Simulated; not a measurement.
# O8Be6Sr2, PBE: a self-consistent calculation at fixed positions

Program: an electronic-structure code (development build), plane waves with its own PAW datasets. The cell is a slab in vacuum. It was generated, and needn't be a real material.

## Input

Lengths are in Å, energies in eV and positions fractional. Keys for the starting density, mixing and convergence are left out.

```yaml
crystal:
  lattice:
    - [4.692644, 0.0, 0.0]
    - [0.003523, 9.118741, 0.0]
    - [0.0, 0.0, 11.964536]
  atoms:
    - { symbol: O, position: [0.741061, 0.248922, 0.28202] }
    - { symbol: O, position: [0.744675, 0.747053, 0.054199] }
    - { symbol: Be, position: [0.260602, 0.997849, 0.163821] }
    - { symbol: Be, position: [0.254989, 0.497719, 0.164635] }
    - { symbol: O, position: [0.58148, 0.002388, 0.168064] }
    - { symbol: O, position: [0.110078, 0.499971, 0.281503] }
    - { symbol: O, position: [0.089309, 0.001021, 0.050865] }
    - { symbol: O, position: [0.585053, 0.501762, 0.178715] }
    - { symbol: O, position: [0.094488, 0.994631, 0.281431] }
    - { symbol: O, position: [0.093277, 0.49716, 0.048701] }
    - { symbol: Sr, position: [0.749875, 0.24788, 0.044811] }
    - { symbol: Sr, position: [0.74441, 0.751347, 0.284697] }
    - { symbol: Be, position: [0.745141, 0.582707, 0.056802] }
    - { symbol: Be, position: [0.757492, 0.923949, 0.059009] }
    - { symbol: Be, position: [0.743556, 0.079217, 0.274995] }
    - { symbol: Be, position: [0.777105, 0.433665, 0.280913] }
kpoints:
  mp_grid: { grid: [4, 2, 1], shift: [0.0, 0.0, 0.0] }
magnetization:
  spin_polarized: false
scf:
  occupations: { method: fermi_dirac }
  lower_state_search: "off"
hamiltonian:
  pseudopotentials: { kind: paw }
  xc: pbe
basis:
  ecutwfc: 420
```

## Result

- Free energy: -12197.5121 eV per cell, -762.3445 eV per atom (its zero depends on the PAW datasets)
- Energy extrapolated to zero smearing: -12197.5119 eV per cell
- Valence electrons: 80
- k-points at the start of the run: 6
- Spin: not polarised

Electrons near each atom are the smooth valence density's integral over a sphere (radii in Å: O 0.95, Be 1.31, Sr 1.40). The spheres may overlap, only waves up to 11 Å⁻¹ are summed, and the values aren't ionic charges.

| Atom | Electrons |
|---|---|
| O 1 | 5.70 |
| O 2 | 5.76 |
| Be 3 | 4.51 |
| Be 4 | 4.46 |
| O 5 | 5.86 |
| O 6 | 5.70 |
| O 7 | 5.69 |
| O 8 | 5.81 |
| O 9 | 5.64 |
| O 10 | 5.65 |
| Sr 11 | 7.94 |
| Sr 12 | 7.96 |
| Be 13 | 3.28 |
| Be 14 | 3.24 |
| Be 15 | 3.43 |
| Be 16 | 3.28 |

Long-wave Fourier components of the smooth valence density, as its integral over the cell times exp(-iG·r), in electrons:

| h k l | d, Å | Re | Im |
|---|---|---|---|
| 0 0 1 | 11.964 | 30.5 | -53.5 |
| 0 1 0 | 9.119 | 0.09 | 0.13 |
| 0 1 1 | 7.253 | 1.36 | -1.11 |
| 0 1 -1 | 7.253 | -0.65 | -1.15 |
| 0 0 2 | 5.982 | -11.1 | -17.2 |
| 0 1 2 | 5.002 | 0.40 | -1.91 |
| 0 1 -2 | 5.002 | 0.56 | -0.69 |
| 1 0 0 | 4.693 | 8.55 | 18.9 |
| 0 2 0 | 4.559 | 12.9 | -0.23 |
| 1 0 1 | 4.369 | 15.4 | 4.78 |
| 1 0 -1 | 4.369 | -10.0 | 10.2 |
| 0 2 1 | 4.261 | 6.04 | -11.8 |
| 0 2 -1 | 4.261 | 6.05 | 10.8 |
| 1 1 0 | 4.173 | 0.20 | 0.45 |

This state isn't known to be the ground state.
